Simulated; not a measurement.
# SnMn3N, LDA with spin-orbit coupling: a self-consistent calculation at fixed positions

Program: an electronic-structure code (development build), plane waves with its own PAW datasets. The cell is a known structure type with other elements put in, at an estimated volume. It was generated, and needn't be a real material.

## Input

Lengths are in Å, energies in eV and positions fractional. Keys for the starting density, mixing and convergence are left out.

```yaml
crystal:
  lattice:
    - [4.059675, 0.0, 0.0]
    - [0.0, 4.059675, 0.0]
    - [0.0, 0.0, 4.059675]
  atoms:
    - { symbol: Sn, position: [0.0, 0.0, 0.0] }
    - { symbol: Mn, position: [0.0, 0.5, 0.5] }
    - { symbol: Mn, position: [0.5, 0.0, 0.5] }
    - { symbol: Mn, position: [0.5, 0.5, 0.0] }
    - { symbol: "N", position: [0.5, 0.5, 0.5] }
kpoints:
  mp_grid: { grid: [5, 5, 5], shift: [0.5, 0.5, 0.5] }
magnetization:
  noncollinear: true
  spin_orbit: true
scf:
  occupations: { method: fermi_dirac }
hamiltonian:
  pseudopotentials: { kind: paw_fr }
  xc: lda
basis:
  ecutwfc: 420
```

## Result

- Free energy: -17779.3903 eV per cell, -3555.8781 eV per atom (its zero depends on the PAW datasets)
- Energy extrapolated to zero smearing: -17779.2421 eV per cell
- Valence electrons: 64
- k-points at the start of the run: 10
- Spin: spinor wavefunctions, with every site's spin moment under 0.01 μB

Electrons near each atom are the smooth valence density's integral over a sphere (radii in Å: Sn 1.40, Mn 1.40, N 1.02). The spheres may overlap, only waves up to 11 Å⁻¹ are summed, and the values aren't ionic charges.

| Atom | Electrons |
|---|---|
| Sn 1 | 12.34 |
| Mn 2 | 14.72 |
| Mn 3 | 14.72 |
| Mn 4 | 14.72 |
| N 5 | 4.94 |

Long-wave Fourier components of the smooth valence density, as its integral over the cell times exp(-iG·r), in electrons:

| h k l | d, Å | Re | Im |
|---|---|---|---|
| 0 0 1 | 4.060 | -5.94 | 0.00 |
| 0 1 0 | 4.060 | -5.94 | 0.00 |
| 1 0 0 | 4.060 | -5.94 | 0.00 |
| 0 1 1 | 2.871 | 0.84 | 0.00 |
| 0 1 -1 | 2.871 | 0.84 | 0.00 |
| 1 0 1 | 2.871 | 0.84 | 0.00 |
| 1 0 -1 | 2.871 | 0.84 | 0.00 |
| 1 1 0 | 2.871 | 0.84 | 0.00 |
| 1 -1 0 | 2.871 | 0.84 | 0.00 |
| 1 1 1 | 2.344 | 29.8 | 0.00 |
| 1 1 -1 | 2.344 | 29.8 | 0.00 |
| 1 -1 1 | 2.344 | 29.8 | 0.00 |
| 1 -1 -1 | 2.344 | 29.8 | 0.00 |
| 0 0 2 | 2.030 | 30.2 | 0.00 |

A later search on this cell and these settings reached a state 151 meV per atom lower, so the state above isn't the ground state.
